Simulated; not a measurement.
# N2F6H6Ga2, r2SCAN: a self-consistent calculation at fixed positions

Program: an electronic-structure code (development build), plane waves with its own PAW datasets. The cell is strained, with displaced atoms. It was generated, and needn't be a real material.

## Input

Lengths are in Å, energies in eV and positions fractional. Keys for the starting density, mixing and convergence are left out.

```yaml
crystal:
  lattice:
    - [-5.418968, -0.029316, 0.009691]
    - [-0.029316, -5.561962, -0.043468]
    - [0.00588, 2.820354, 4.913137]
  atoms:
    - { symbol: "N", position: [0.775047, 0.298477, 0.161722] }
    - { symbol: "N", position: [0.238237, 0.833183, 0.148019] }
    - { symbol: F, position: [0.734883, 0.952247, 0.428577] }
    - { symbol: F, position: [0.287329, 0.457413, 0.42821] }
    - { symbol: F, position: [0.502507, 0.40412, 0.810586] }
    - { symbol: F, position: [0.490111, 0.921591, 0.821379] }
    - { symbol: H, position: [0.712847, 0.560515, 0.269545] }
    - { symbol: H, position: [0.292925, 0.734295, 0.26586] }
    - { symbol: H, position: [0.281574, 0.030367, 0.264119] }
    - { symbol: H, position: [0.710874, 0.214, 0.275575] }
    - { symbol: Ga, position: [0.745804, 0.154929, 0.803914] }
    - { symbol: Ga, position: [0.267219, 0.661185, 0.807032] }
    - { symbol: H, position: [0.923121, 0.360652, 0.232378] }
    - { symbol: H, position: [0.062272, 0.886739, 0.247946] }
    - { symbol: F, position: [0.983368, 0.39062, 0.780044] }
    - { symbol: F, position: [0.980026, 0.871738, 0.736288] }
kpoints:
  mp_grid: { grid: [4, 4, 4], shift: [0.0, 0.0, 0.5] }
magnetization:
  spin_polarized: false
scf:
  occupations: { method: fermi_dirac }
  lower_state_search: "off"
hamiltonian:
  pseudopotentials: { kind: paw }
  xc: r2scan
basis:
  ecutwfc: 500
```

## Result

- Free energy: -13310.5119 eV per cell, -831.9070 eV per atom (its zero depends on the PAW datasets)
- Energy extrapolated to zero smearing: -13310.5119 eV per cell
- Valence electrons: 84
- k-points at the start of the run: 32
- Spin: not polarised

Electrons near each atom are the smooth valence density's integral over a sphere (radii in Å: N 1.02, F 0.96, H 0.66, Ga 1.40). The spheres may overlap, only waves up to 11 Å⁻¹ are summed, and the values aren't ionic charges.

| Atom | Electrons |
|---|---|
| N 1 | 5.58 |
| N 2 | 5.67 |
| F 3 | 6.76 |
| F 4 | 6.74 |
| F 5 | 6.80 |
| F 6 | 6.81 |
| H 7 | 0.57 |
| H 8 | 0.80 |
| H 9 | 1.01 |
| H 10 | 0.91 |
| Ga 11 | 13.65 |
| Ga 12 | 13.47 |
| H 13 | 1.25 |
| H 14 | 0.86 |
| F 15 | 6.77 |
| F 16 | 6.78 |

Long-wave Fourier components of the smooth valence density, as its integral over the cell times exp(-iG·r), in electrons:

| h k l | d, Å | Re | Im |
|---|---|---|---|
| 1 0 0 | 5.419 | -1.97 | 1.48 |
| 0 0 1 | 4.891 | 6.30 | 27.7 |
| 0 1 -1 | 4.868 | 0.35 | -0.46 |
| 0 1 0 | 4.802 | 1.21 | 0.02 |
| 1 0 1 | 3.637 | -3.25 | -1.46 |
| 1 1 -1 | 3.635 | 19.8 | -19.3 |
| 1 0 -1 | 3.624 | -1.24 | 0.11 |
| 1 1 0 | 3.614 | 21.7 | 17.2 |
| 1 -1 1 | 3.608 | -22.6 | -17.1 |
| 1 -1 0 | 3.574 | -20.8 | 16.8 |
| 0 1 -2 | 2.833 | -1.59 | 2.85 |
| 0 1 1 | 2.793 | -0.57 | -1.41 |
| 0 2 -1 | 2.781 | -13.2 | -1.89 |
| 2 0 0 | 2.709 | -13.4 | 6.24 |

This state isn't known to be the ground state.
